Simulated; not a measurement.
# Zn4C4N8, r2SCAN: a self-consistent calculation at fixed positions

Program: an electronic-structure code (development build), plane waves with its own PAW datasets. The cell matches entry 2011885 of the Crystallography Open Database, at 0.994 times its volume per atom.

## Input

Lengths are in Å, energies in eV and positions fractional. Keys for the starting density, mixing and convergence are left out.

```yaml
crystal:
  lattice:
    - [0.0, 0.0, 5.421345]
    - [4.392987, -4.392987, 2.710673]
    - [4.392987, 4.392987, -2.710673]
  atoms:
    - { symbol: Zn, position: [0.375, 0.70308, 0.20308] }
    - { symbol: Zn, position: [0.92192, 0.20308, 0.29692] }
    - { symbol: Zn, position: [0.875, 0.29692, 0.79692] }
    - { symbol: Zn, position: [0.82808, 0.79692, 0.70308] }
    - { symbol: C, position: [0.4425, 0.6825, 0.8175] }
    - { symbol: C, position: [0.875, 0.8175, 0.3175] }
    - { symbol: C, position: [0.3075, 0.3175, 0.1825] }
    - { symbol: C, position: [0.375, 0.1825, 0.6825] }
    - { symbol: "N", position: [0.2425, 0.7364, 0.8804] }
    - { symbol: "N", position: [0.0211, 0.8804, 0.2636] }
    - { symbol: "N", position: [0.0985, 0.2636, 0.1196] }
    - { symbol: "N", position: [0.6379, 0.1196, 0.7364] }
    - { symbol: "N", position: [0.5075, 0.3804, 0.2364] }
    - { symbol: "N", position: [0.7289, 0.7636, 0.3804] }
    - { symbol: "N", position: [0.6515, 0.6196, 0.7636] }
    - { symbol: "N", position: [0.1121, 0.2364, 0.6196] }
kpoints:
  mp_grid: { grid: [4, 3, 3], shift: [0.0, 0.5, 0.5] }
magnetization:
  spin_polarized: false
scf:
  occupations: { method: fermi_dirac }
  lower_state_search: "off"
hamiltonian:
  pseudopotentials: { kind: paw }
  xc: r2scan
basis:
  ecutwfc: 500
```

## Result

- Free energy: -17390.2326 eV per cell, -1086.8895 eV per atom (its zero depends on the PAW datasets)
- Energy extrapolated to zero smearing: -17390.2326 eV per cell
- Valence electrons: 104
- k-points at the start of the run: 14
- Spin: not polarised

Electrons near each atom are the smooth valence density's integral over a sphere (radii in Å: Zn 1.40, C 1.06, N 1.02). The spheres may overlap, only waves up to 11 Å⁻¹ are summed, and the values aren't ionic charges.

| Atom | Electrons |
|---|---|
| Zn 1 | 11.70 |
| Zn 2 | 11.70 |
| Zn 3 | 11.70 |
| Zn 4 | 11.70 |
| C 5 | 5.27 |
| C 6 | 5.27 |
| C 7 | 5.27 |
| C 8 | 5.27 |
| N 9 | 5.41 |
| N 10 | 5.41 |
| N 11 | 5.41 |
| N 12 | 5.41 |
| N 13 | 5.41 |
| N 14 | 5.41 |
| N 15 | 5.41 |
| N 16 | 5.41 |

Long-wave Fourier components of the smooth valence density, as its integral over the cell times exp(-iG·r), in electrons:

| h k l | d, Å | Re | Im |
|---|---|---|---|
| 1 1 -1 | 4.614 | 10.9 | 10.9 |
| 1 0 0 | 4.614 | 10.9 | 10.9 |
| 1 0 -1 | 4.614 | 10.9 | -10.9 |
| 1 1 0 | 4.614 | 10.9 | -10.9 |
| 0 1 1 | 4.393 | -7.34 | 0.00 |
| 0 1 -1 | 4.393 | -7.34 | 0.00 |
| 1 0 -2 | 3.182 | 9.49 | -18.9 |
| 1 1 -2 | 3.182 | -18.9 | -9.49 |
| 1 2 0 | 3.182 | -18.9 | 9.49 |
| 1 2 -1 | 3.182 | 9.49 | 18.9 |
| 1 0 1 | 3.182 | -18.9 | -9.49 |
| 1 1 1 | 3.182 | 9.49 | -18.9 |
| 1 -1 0 | 3.182 | 9.49 | 18.9 |
| 1 -1 -1 | 3.182 | -18.9 | 9.49 |

This state isn't known to be the ground state.
